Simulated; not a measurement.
# Sr2Zn4, a composed functional: a self-consistent calculation at fixed positions

Program: an electronic-structure code (development build), plane waves with its own PAW datasets. The cell is strained, with displaced atoms. It was generated, and needn't be a real material.

## Input

Lengths are in Å, energies in eV and positions fractional. Keys for the starting density, mixing and convergence are left out.

```yaml
crystal:
  lattice:
    - [-2.226442, 3.914113, 3.730976]
    - [4.787884, 0.097955, 0.107085]
    - [2.386216, 4.005746, -3.724674]
  atoms:
    - { symbol: Sr, position: [0.270834, 0.049855, 0.279264] }
    - { symbol: Sr, position: [0.7852, 0.976862, 0.864124] }
    - { symbol: Zn, position: [0.296806, 0.412916, 0.577878] }
    - { symbol: Zn, position: [0.852026, 0.301907, 0.201101] }
    - { symbol: Zn, position: [0.669174, 0.654421, 0.38634] }
    - { symbol: Zn, position: [0.138363, 0.674015, 0.771188] }
kpoints:
  mp_grid: { grid: [4, 4, 4], shift: [0.0, 0.5, 0.0] }
magnetization:
  spin_polarized: false
scf:
  occupations: { method: fermi_dirac, width: 0.0988 }
  lower_state_search: "off"
hamiltonian:
  pseudopotentials: { kind: paw }
  xc: { exchange: r2scan, correlation: pbe }
basis:
  ecutwfc: 500
```

## Result

- Free energy: -20409.1550 eV per cell, -3401.5258 eV per atom (its zero depends on the PAW datasets)
- Energy extrapolated to zero smearing: -20409.0988 eV per cell
- Valence electrons: 68
- k-points at the start of the run: 32
- Spin: not polarised

Electrons near each atom are the smooth valence density's integral over a sphere (radii in Å: Sr 1.40, Zn 1.40). The spheres may overlap, only waves up to 11 Å⁻¹ are summed, and the values aren't ionic charges.

| Atom | Electrons |
|---|---|
| Sr 1 | 8.12 |
| Sr 2 | 8.10 |
| Zn 3 | 11.41 |
| Zn 4 | 11.22 |
| Zn 5 | 11.33 |
| Zn 6 | 11.24 |

Long-wave Fourier components of the smooth valence density, as its integral over the cell times exp(-iG·r), in electrons:

| h k l | d, Å | Re | Im |
|---|---|---|---|
| 1 0 0 | 5.466 | 5.67 | -0.62 |
| 0 0 1 | 5.465 | -9.33 | -3.32 |
| 0 1 1 | 4.168 | 0.65 | -5.30 |
| 0 1 0 | 4.126 | -9.40 | 1.39 |
| 1 -1 0 | 4.021 | 1.53 | 6.12 |
| 1 -1 -1 | 3.960 | -7.69 | 3.39 |
| 1 0 1 | 3.958 | 23.9 | 12.4 |
| 1 0 -1 | 3.779 | -4.71 | 3.82 |
| 1 1 1 | 2.908 | -22.9 | 3.28 |
| 1 1 0 | 2.857 | 0.58 | 1.85 |
| 0 1 2 | 2.847 | -20.0 | 6.45 |
| 0 1 -1 | 2.807 | 20.1 | 0.14 |
| 1 -1 1 | 2.807 | -19.9 | -2.90 |
| 2 -1 0 | 2.753 | -20.4 | 2.40 |

This state isn't known to be the ground state.
